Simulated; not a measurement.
# Mn2C2O6, LDA: a self-consistent calculation at fixed positions

Program: an electronic-structure code (development build), plane waves with its own PAW datasets. The cell is strained, with displaced atoms. It was generated, and needn't be a real material.

## Input

Lengths are in Å, energies in eV and positions fractional. Keys for the starting density, mixing and convergence are left out.

```yaml
crystal:
  lattice:
    - [4.754334, -0.011678, -0.053596]
    - [-2.38728, 4.104291, 0.078565]
    - [-2.439079, 1.437281, 5.04358]
  atoms:
    - { symbol: Mn, position: [0.002461, 0.002038, 0.988175] }
    - { symbol: Mn, position: [0.487519, 0.492186, 0.501622] }
    - { symbol: C, position: [0.240049, 0.757658, 0.748864] }
    - { symbol: C, position: [0.744749, 0.236271, 0.259298] }
    - { symbol: O, position: [0.514307, 0.740677, 0.751587] }
    - { symbol: O, position: [0.241689, 0.010586, 0.748599] }
    - { symbol: O, position: [0.968628, 0.47534, 0.748741] }
    - { symbol: O, position: [0.481447, 0.241202, 0.258146] }
    - { symbol: O, position: [0.744099, 0.963808, 0.24114] }
    - { symbol: O, position: [0.025835, 0.513071, 0.249485] }
kpoints:
  mp_grid: { grid: [5, 5, 4], shift: [0.0, 0.0, 0.0] }
magnetization:
  spin_polarized: false
scf:
  occupations: { method: fermi_dirac }
hamiltonian:
  pseudopotentials: { kind: paw }
  xc: lda
basis:
  ecutwfc: 420
```

## Result

- Free energy: -11494.1939 eV per cell, -1149.4194 eV per atom (its zero depends on the PAW datasets)
- Energy extrapolated to zero smearing: -11493.9804 eV per cell
- Valence electrons: 74
- k-points at the start of the run: 51
- Spin: not polarised

Electrons near each atom are the smooth valence density's integral over a sphere (radii in Å: Mn 1.40, C 1.06, O 0.95). The spheres may overlap, only waves up to 11 Å⁻¹ are summed, and the values aren't ionic charges.

| Atom | Electrons |
|---|---|
| Mn 1 | 14.37 |
| Mn 2 | 14.43 |
| C 3 | 6.06 |
| C 4 | 5.72 |
| O 5 | 5.84 |
| O 6 | 6.06 |
| O 7 | 5.89 |
| O 8 | 5.93 |
| O 9 | 5.83 |
| O 10 | 5.87 |

Long-wave Fourier components of the smooth valence density, as its integral over the cell times exp(-iG·r), in electrons:

| h k l | d, Å | Re | Im |
|---|---|---|---|
| 0 0 1 | 4.997 | -0.22 | 1.10 |
| 1 -1 -1 | 4.006 | -0.75 | -0.83 |
| 1 0 0 | 3.951 | 0.08 | -1.04 |
| 0 1 0 | 3.927 | 0.25 | -0.26 |
| 0 1 1 | 3.635 | 11.1 | 1.13 |
| 1 0 -1 | 3.610 | 11.1 | -0.39 |
| 1 -1 0 | 3.562 | 10.8 | 0.28 |
| 1 -1 -2 | 2.819 | 29.0 | -0.82 |
| 1 0 1 | 2.758 | 29.3 | 1.96 |
| 0 1 -1 | 2.731 | 29.2 | 0.51 |
| 0 0 2 | 2.499 | -7.90 | 1.25 |
| 0 1 2 | 2.450 | 0.36 | 0.26 |
| 1 0 -2 | 2.429 | -0.32 | -1.81 |
| 1 -1 1 | 2.387 | 0.79 | 0.98 |

This state isn't known to be the ground state.
